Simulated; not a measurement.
# O4Na10Ni2S2Ca, a composed functional: a self-consistent calculation at fixed positions

Program: an electronic-structure code (development build), plane waves with its own PAW datasets. The cell is a crystal's, with a point defect. It was generated, and needn't be a real material.

## Input

Lengths are in Å, energies in eV and positions fractional. Keys for the starting density, mixing and convergence are left out.

```yaml
crystal:
  lattice:
    - [9.206031, 0.102374, -0.001174]
    - [0.051187, 4.554868, 0.00039]
    - [-0.001056, 0.000702, 8.017135]
  atoms:
    - { symbol: O, position: [0.006408, 0.012958, 0.238568] }
    - { symbol: O, position: [0.468385, 0.96596, 0.22882] }
    - { symbol: O, position: [0.98666, 0.994943, 0.77761] }
    - { symbol: O, position: [0.489871, 0.964675, 0.795555] }
    - { symbol: Na, position: [0.247049, 0.003956, 0.263479] }
    - { symbol: Na, position: [0.74906, 0.989698, 0.234507] }
    - { symbol: Na, position: [0.960336, 0.510949, 0.271155] }
    - { symbol: Na, position: [0.502384, 0.484815, 0.278989] }
    - { symbol: Na, position: [0.242413, 0.020851, 0.75054] }
    - { symbol: Na, position: [0.77479, 0.949499, 0.755018] }
    - { symbol: Na, position: [0.999431, 0.532392, 0.739922] }
    - { symbol: Na, position: [0.497052, 0.521369, 0.72991] }
    - { symbol: Ni, position: [0.992737, 0.032242, 0.995996] }
    - { symbol: Ni, position: [0.484439, 0.061724, 0.009201] }
    - { symbol: Na, position: [0.009647, 0.039864, 0.509751] }
    - { symbol: Na, position: [0.493212, 0.99094, 0.50838] }
    - { symbol: S, position: [0.213214, 0.518535, 0.515073] }
    - { symbol: S, position: [0.751759, 0.495318, 0.496875] }
    - { symbol: Ca, position: [0.213675, 0.633611, 0.981623] }
kpoints:
  mp_grid: { grid: [2, 4, 3], shift: [0.5, 0.0, 0.5] }
magnetization:
  spin_polarized: false
scf:
  occupations: { method: fermi_dirac }
  lower_state_search: "off"
hamiltonian:
  pseudopotentials: { kind: paw }
  xc: { exchange: { b88: 0.72, slater: 0.28 }, correlation: pbe }
basis:
  ecutwfc: 420
```

## Result

- Free energy: -32267.8632 eV per cell, -1698.3086 eV per atom (its zero depends on the PAW datasets)
- Energy extrapolated to zero smearing: -32267.7797 eV per cell
- Valence electrons: 172
- k-points at the start of the run: 12
- Spin: not polarised

Electrons near each atom are the smooth valence density's integral over a sphere (radii in Å: O 0.95, Na 1.40, Ni 1.38, S 1.32, Ca 1.40). The spheres may overlap, only waves up to 11 Å⁻¹ are summed, and the values aren't ionic charges.

| Atom | Electrons |
|---|---|
| O 1 | 5.59 |
| O 2 | 5.64 |
| O 3 | 5.72 |
| O 4 | 5.64 |
| Na 5 | 8.62 |
| Na 6 | 8.30 |
| Na 7 | 8.45 |
| Na 8 | 8.39 |
| Na 9 | 8.49 |
| Na 10 | 8.55 |
| Na 11 | 8.56 |
| Na 12 | 8.46 |
| Ni 13 | 18.12 |
| Ni 14 | 18.20 |
| Na 15 | 8.53 |
| Na 16 | 8.38 |
| S 17 | 5.24 |
| S 18 | 5.25 |
| Ca 19 | 8.44 |

Long-wave Fourier components of the smooth valence density, as its integral over the cell times exp(-iG·r), in electrons:

| h k l | d, Å | Re | Im |
|---|---|---|---|
| 1 0 0 | 9.204 | 5.20 | -9.79 |
| 0 0 1 | 8.017 | 15.5 | 1.73 |
| 1 0 -1 | 6.046 | -1.58 | -10.5 |
| 1 0 1 | 6.045 | 2.92 | -3.49 |
| 2 0 0 | 4.602 | 52.5 | 7.42 |
| 0 1 0 | 4.554 | 53.0 | 1.24 |
| 1 1 0 | 4.119 | 2.17 | 0.65 |
| 1 -1 0 | 4.046 | -0.29 | -1.79 |
| 0 0 2 | 4.009 | -17.8 | 2.97 |
| 2 0 -1 | 3.992 | 14.6 | 2.78 |
| 2 0 1 | 3.991 | 18.2 | 4.21 |
| 0 1 1 | 3.960 | 20.1 | -3.40 |
| 0 1 -1 | 3.959 | 30.3 | -1.36 |
| 1 0 -2 | 3.675 | -1.72 | -10.4 |

This state isn't known to be the ground state.
